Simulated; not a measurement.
# LiZnAs, a composed functional: a self-consistent calculation at fixed positions

Program: an electronic-structure code (development build), plane waves with its own PAW datasets. The cell is a known structure type with other elements put in, then strained and with its atoms displaced. It was generated, and needn't be a real material.

## Input

Lengths are in Å, energies in eV and positions fractional. Keys for the starting density, mixing and convergence are left out.

```yaml
crystal:
  lattice:
    - [-0.063669, 2.997914, 3.081683]
    - [2.958129, 0.002506, 3.015508]
    - [3.027855, 3.001465, -0.06722]
  atoms:
    - { symbol: Li, position: [0.780585, 0.770907, 0.714167] }
    - { symbol: Zn, position: [0.187253, 0.3343, 0.221186] }
    - { symbol: As, position: [0.052947, 0.948398, 0.97485] }
kpoints:
  mp_grid: { grid: [5, 5, 5], shift: [0.0, 0.0, 0.0] }
magnetization:
  spin_polarized: false
scf:
  occupations: { method: gaussian, width: 0.2237 }
  lower_state_search: "off"
hamiltonian:
  pseudopotentials: { kind: paw }
  xc: { exchange: { b88: 0.11, rpbe: 0.89 }, correlation: pbe }
basis:
  ecutwfc: 420
```

## Result

- Free energy: -8393.5408 eV per cell, -2797.8469 eV per atom (its zero depends on the PAW datasets)
- Energy extrapolated to zero smearing: -8393.5404 eV per cell
- Valence electrons: 30
- k-points at the start of the run: 63
- Spin: not polarised

Electrons near each atom are the smooth valence density's integral over a sphere (radii in Å: Li 1.40, Zn 1.40, As 1.40). The spheres may overlap, only waves up to 11 Å⁻¹ are summed, and the values aren't ionic charges.

| Atom | Electrons |
|---|---|
| Li 1 | 2.80 |
| Zn 2 | 11.38 |
| As 3 | 14.34 |

Long-wave Fourier components of the smooth valence density, as the integral over the cell of the density times exp(-iG·r), in electrons:

| h k l | d, Å | Re | Im |
|---|---|---|---|
| 0 0 1 | 3.557 | 12.3 | -5.26 |
| 1 0 0 | 3.551 | 14.4 | -10.1 |
| 1 1 1 | 3.455 | 10.3 | 8.69 |
| 0 1 0 | 3.451 | 6.19 | -2.25 |
| 1 1 0 | 3.080 | 0.10 | 1.68 |
| 0 1 1 | 3.023 | -0.77 | 7.45 |
| 1 0 1 | 2.998 | 1.07 | -6.40 |
| 1 0 -1 | 2.206 | 15.1 | -2.83 |
| 0 1 -1 | 2.149 | 14.0 | -3.71 |
| 2 1 1 | 2.148 | 15.1 | 1.08 |
| 1 1 2 | 2.131 | 15.3 | 3.99 |
| 1 -1 0 | 2.127 | 11.5 | 0.71 |
| 1 2 1 | 2.112 | 14.0 | -0.07 |
| 1 1 -1 | 1.873 | 5.36 | -5.57 |

This state isn't known to be the ground state.
